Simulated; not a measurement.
# NiMn3N, PBE: a self-consistent calculation at fixed positions

Program: an electronic-structure code (development build), plane waves with its own PAW datasets. The cell matches entry 1009044 of the Crystallography Open Database, at 0.986 times its volume per atom.

## Input

Lengths are in Å, energies in eV and positions fractional. Keys for the starting density, mixing and convergence are left out.

```yaml
crystal:
  lattice:
    - [3.86738, 0.0, 0.0]
    - [0.0, 3.86738, 0.0]
    - [0.0, 0.0, 3.86738]
  atoms:
    - { symbol: Ni, position: [0.0, 0.0, 0.0] }
    - { symbol: Mn, position: [0.0, 0.5, 0.5] }
    - { symbol: Mn, position: [0.5, 0.0, 0.5] }
    - { symbol: Mn, position: [0.5, 0.5, 0.0] }
    - { symbol: "N", position: [0.5, 0.5, 0.5] }
kpoints:
  mp_grid: { grid: [5, 5, 5], shift: [0.0, 0.0, 0.0] }
magnetization:
  spin_polarized: false
scf:
  occupations: { method: fermi_dirac }
  lower_state_search: "off"
hamiltonian:
  pseudopotentials: { kind: paw }
  xc: pbe
basis:
  ecutwfc: 420
```

## Result

- Free energy: -17920.1153 eV per cell, -3584.0231 eV per atom (its zero depends on the PAW datasets)
- Energy extrapolated to zero smearing: -17919.9684 eV per cell
- Valence electrons: 68
- k-points at the start of the run: 10
- Spin: not polarised

Electrons near each atom are the smooth valence density's integral over a sphere (radii in Å: Ni 1.38, Mn 1.40, N 1.02). The spheres may overlap, only waves up to 11 Å⁻¹ are summed, and the values aren't ionic charges.

| Atom | Electrons |
|---|---|
| Ni 1 | 17.51 |
| Mn 2 | 14.98 |
| Mn 3 | 14.98 |
| Mn 4 | 14.98 |
| N 5 | 5.22 |

Long-wave Fourier components of the smooth valence density, as its integral over the cell times exp(-iG·r), in electrons:

| h k l | d, Å | Re | Im |
|---|---|---|---|
| 0 0 1 | 3.867 | -0.62 | 0.00 |
| 0 1 0 | 3.867 | -0.62 | 0.00 |
| 1 0 0 | 3.867 | -0.62 | 0.00 |
| 0 1 1 | 2.735 | 6.21 | 0.00 |
| 0 1 -1 | 2.735 | 6.21 | 0.00 |
| 1 0 1 | 2.735 | 6.21 | 0.00 |
| 1 0 -1 | 2.735 | 6.21 | 0.00 |
| 1 1 0 | 2.735 | 6.21 | 0.00 |
| 1 -1 0 | 2.735 | 6.21 | 0.00 |
| 1 1 1 | 2.233 | 33.7 | 0.00 |
| 1 1 -1 | 2.233 | 33.7 | 0.00 |
| 1 -1 1 | 2.233 | 33.7 | 0.00 |
| 1 -1 -1 | 2.233 | 33.7 | 0.00 |
| 0 0 2 | 1.934 | 33.7 | 0.00 |

This state isn't known to be the ground state.
